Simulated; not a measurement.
# Ho3In3Rh3, r2SCAN: a self-consistent calculation at fixed positions

Program: an electronic-structure code (development build), plane waves with its own PAW datasets. The cell is a known structure type with other elements put in, at an estimated volume. It was generated, and needn't be a real material.

## Input

Lengths are in Å, energies in eV and positions fractional. Keys for the starting density, mixing and convergence are left out.

```yaml
crystal:
  lattice:
    - [7.432466, 0.0, 0.0]
    - [-3.716233, 6.436709, 0.0]
    - [0.0, 0.0, 3.822326]
  atoms:
    - { symbol: Ho, position: [0.585, 0.0, 0.5] }
    - { symbol: Ho, position: [0.415, 0.415, 0.5] }
    - { symbol: Ho, position: [0.0, 0.585, 0.5] }
    - { symbol: In, position: [0.245, 0.0, 0.0] }
    - { symbol: In, position: [0.755, 0.755, 0.0] }
    - { symbol: In, position: [0.0, 0.245, 0.0] }
    - { symbol: Rh, position: [0.0, 0.0, 0.5] }
    - { symbol: Rh, position: [0.3333, 0.6667, 0.0] }
    - { symbol: Rh, position: [0.6667, 0.3333, 0.0] }
kpoints:
  mp_grid: { grid: [3, 3, 5], shift: [0.0, 0.0, 0.5] }
magnetization:
  spin_polarized: false
scf:
  occupations: { method: fermi_dirac, width: 0.0146 }
  lower_state_search: standard
hamiltonian:
  pseudopotentials: { kind: paw }
  xc: r2scan
basis:
  ecutwfc: 500
```

## Result

- Free energy: -70071.0450 eV per cell, -7785.6717 eV per atom (its zero depends on the PAW datasets)
- Energy extrapolated to zero smearing: -70071.0141 eV per cell
- Valence electrons: 153
- k-points at the start of the run: 23 (the crystal's symmetry wasn't imposed)
- Spin: not polarised

Electrons near each atom are the smooth valence density's integral over a sphere (radii in Å: Ho 1.40, In 1.40, Rh 1.40). The spheres may overlap, only waves up to 11 Å⁻¹ are summed, and the values aren't ionic charges.

| Atom | Electrons |
|---|---|
| Ho 1 | 18.96 |
| Ho 2 | 18.96 |
| Ho 3 | 18.96 |
| In 4 | 11.70 |
| In 5 | 11.70 |
| In 6 | 11.70 |
| Rh 7 | 16.57 |
| Rh 8 | 16.35 |
| Rh 9 | 16.35 |

Long-wave Fourier components of the smooth valence density, as its integral over the cell times exp(-iG·r), in electrons:

| h k l | d, Å | Re | Im |
|---|---|---|---|
| 0 1 0 | 6.437 | -1.44 | 0.00 |
| 1 0 0 | 6.437 | -1.44 | 0.00 |
| 1 -1 0 | 6.437 | -1.46 | 0.00 |
| 0 0 1 | 3.822 | -6.77 | 0.00 |
| 1 1 0 | 3.716 | 10.3 | 11.8 |
| 1 -2 0 | 3.716 | 10.2 | 11.8 |
| 2 -1 0 | 3.716 | 10.2 | -11.8 |
| 0 1 1 | 3.287 | -4.19 | 0.00 |
| 0 1 -1 | 3.287 | -4.20 | 0.00 |
| 1 0 1 | 3.287 | -4.20 | 0.00 |
| 1 0 -1 | 3.287 | -4.19 | 0.00 |
| 1 -1 1 | 3.287 | -4.21 | 0.00 |
| 1 -1 -1 | 3.287 | -4.21 | 0.00 |
| 0 2 0 | 3.218 | 19.8 | 0.00 |

This state isn't known to be the ground state.
